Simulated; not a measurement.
# Y4Pd12, PBE: a self-consistent calculation at fixed positions

Program: an electronic-structure code (development build), plane waves with its own PAW datasets. The cell is a slab in vacuum. It was generated, and needn't be a real material.

## Input

Lengths are in Å, energies in eV and positions fractional. Keys for the starting density, mixing and convergence are left out.

```yaml
crystal:
  lattice:
    - [4.113824, 0.0, 0.0]
    - [-0.022927, 4.169457, 0.0]
    - [0.0, 0.0, 31.47470506]
  atoms:
    - { symbol: "Y", position: [0.011151, 0.986271, 0.34124055] }
    - { symbol: "Y", position: [0.029166, 0.995798, 0.47028075] }
    - { symbol: "Y", position: [0.028312, 0.987286, 0.59869469] }
    - { symbol: "Y", position: [0.049807, 0.978117, 0.72994187] }
    - { symbol: Pd, position: [0.501554, 0.987581, 0.27005813], spin: 1.0 }
    - { symbol: Pd, position: [0.512486, 0.016028, 0.40395187], spin: 1.0 }
    - { symbol: Pd, position: [0.532686, 0.97798, 0.53422201], spin: 1.0 }
    - { symbol: Pd, position: [0.546933, 0.969803, 0.66728701], spin: 1.0 }
    - { symbol: Pd, position: [0.514464, 0.492223, 0.33603173], spin: 1.0 }
    - { symbol: Pd, position: [0.526391, 0.49753, 0.467787], spin: 1.0 }
    - { symbol: Pd, position: [0.546364, 0.490506, 0.59910944], spin: -1.0 }
    - { symbol: Pd, position: [0.569588, 0.467236, 0.72803147], spin: -1.0 }
    - { symbol: Pd, position: [0.007779, 0.498431, 0.27186692], spin: -1.0 }
    - { symbol: Pd, position: [0.027842, 0.488707, 0.40416639], spin: -1.0 }
    - { symbol: Pd, position: [0.027306, 0.49384, 0.53458708], spin: -1.0 }
    - { symbol: Pd, position: [0.035333, 0.475626, 0.66590276], spin: -1.0 }
kpoints:
  mp_grid: { grid: [5, 4, 1], shift: [0.0, 0.0, 0.0] }
magnetization:
  spin_polarized: true
scf:
  occupations: { method: gaussian, width: 0.0598 }
hamiltonian:
  pseudopotentials: { kind: paw }
  xc: pbe
efield:
  axis: 3
  dipole_correction: true
basis:
  ecutwfc: 420
```

## Result

- Free energy: -99079.1816 eV per cell, -6192.4488 eV per atom (its zero depends on the PAW datasets)
- Energy extrapolated to zero smearing: -99079.1708 eV per cell
- Valence electrons: 260
- k-points at the start of the run: 11
- Spin: collinear, with every site's spin moment under 0.01 μB

Electrons near each atom are the smooth valence density's integral over a sphere (radii in Å: Y 1.40, Pd 1.40). The spheres may overlap, only waves up to 11 Å⁻¹ are summed, and the values aren't ionic charges.

| Atom | Electrons |
|---|---|
| Y 1 | 8.97 |
| Y 2 | 9.01 |
| Y 3 | 9.00 |
| Y 4 | 8.90 |
| Pd 5 | 17.07 |
| Pd 6 | 17.32 |
| Pd 7 | 17.32 |
| Pd 8 | 17.31 |
| Pd 9 | 17.26 |
| Pd 10 | 17.30 |
| Pd 11 | 17.29 |
| Pd 12 | 17.29 |
| Pd 13 | 17.09 |
| Pd 14 | 17.32 |
| Pd 15 | 17.32 |
| Pd 16 | 17.31 |

Long-wave Fourier components of the smooth valence density, as its integral over the cell times exp(-iG·r), in electrons:

| h k l | d, Å | Re | Im |
|---|---|---|---|
| 0 0 1 | 31.475 | -158 | -1.94 |
| 0 0 2 | 15.737 | -11.8 | -1.40 |
| 0 0 3 | 10.492 | 51.8 | 2.61 |
| 0 0 4 | 7.869 | 13.6 | 3.98 |
| 0 0 5 | 6.295 | -32.9 | -6.34 |
| 0 0 6 | 5.246 | -13.8 | -7.91 |
| 0 0 7 | 4.496 | 28.0 | 26.0 |
| 0 1 0 | 4.170 | -28.7 | -1.90 |
| 0 1 1 | 4.133 | 18.5 | -2.57 |
| 0 1 -1 | 4.133 | 16.8 | 4.22 |
| 1 0 0 | 4.114 | -26.8 | 8.12 |
| 1 0 1 | 4.079 | 9.34 | -5.96 |
| 1 0 -1 | 4.079 | 23.0 | -2.01 |
| 0 1 2 | 4.030 | 3.69 | 0.65 |

This state isn't known to be the ground state.
